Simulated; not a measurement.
# LaCu2, a composed functional: a self-consistent calculation at fixed positions

Program: an electronic-structure code (development build), plane waves with its own PAW datasets. The cell matches entry 1524225 of the Crystallography Open Database, at 1.043 times its volume per atom.

## Input

Lengths are in Å, energies in eV and positions fractional. Keys for the starting density, mixing and convergence are left out.

```yaml
crystal:
  lattice:
    - [2.202888, 3.815514, 0.0]
    - [-2.202888, 3.815514, 0.0]
    - [0.0, 0.0, 3.872419]
  atoms:
    - { symbol: La, position: [0.0, 0.0, 0.0] }
    - { symbol: Cu, position: [0.3333, 0.3334, 0.5] }
    - { symbol: Cu, position: [0.6666, 0.6667, 0.5] }
kpoints:
  mp_grid: { grid: [5, 5, 5], shift: [0.0, 0.0, 0.5] }
magnetization:
  spin_polarized: false
scf:
  occupations: { method: fermi_dirac }
  lower_state_search: "off"
hamiltonian:
  pseudopotentials: { kind: paw }
  xc: { exchange: r2scan, correlation: pbesol }
basis:
  ecutwfc: 500
```

## Result

- Free energy: -19547.1784 eV per cell, -6515.7261 eV per atom (its zero depends on the PAW datasets)
- Energy extrapolated to zero smearing: -19547.1492 eV per cell
- Valence electrons: 49
- k-points at the start of the run: 27
- Spin: not polarised

Electrons near each atom are the smooth valence density's integral over a sphere (radii in Å: La 1.40, Cu 1.40). The spheres may overlap, only waves up to 11 Å⁻¹ are summed, and the values aren't ionic charges.

| Atom | Electrons |
|---|---|
| La 1 | 8.27 |
| Cu 2 | 18.53 |
| Cu 3 | 18.53 |

Long-wave Fourier components of the smooth valence density, as its integral over the cell times exp(-iG·r), in electrons:

| h k l | d, Å | Re | Im |
|---|---|---|---|
| 0 0 1 | 3.872 | -26.5 | 0.00 |
| 1 1 0 | 3.816 | -10.4 | 0.00 |
| 0 1 0 | 3.816 | -10.4 | 0.01 |
| 1 0 0 | 3.816 | -10.4 | -0.01 |
| 1 1 1 | 2.718 | 17.2 | 0.00 |
| 1 1 -1 | 2.718 | 17.2 | 0.00 |
| 0 1 1 | 2.718 | 17.2 | 0.00 |
| 0 1 -1 | 2.718 | 17.2 | 0.00 |
| 1 0 1 | 2.718 | 17.2 | 0.00 |
| 1 0 -1 | 2.718 | 17.2 | 0.00 |
| 1 2 0 | 2.203 | 26.3 | -0.01 |
| 2 1 0 | 2.203 | 26.3 | 0.01 |
| 1 -1 0 | 2.203 | 26.3 | 0.02 |
| 0 0 2 | 1.936 | 23.4 | 0.00 |

This state isn't known to be the ground state.
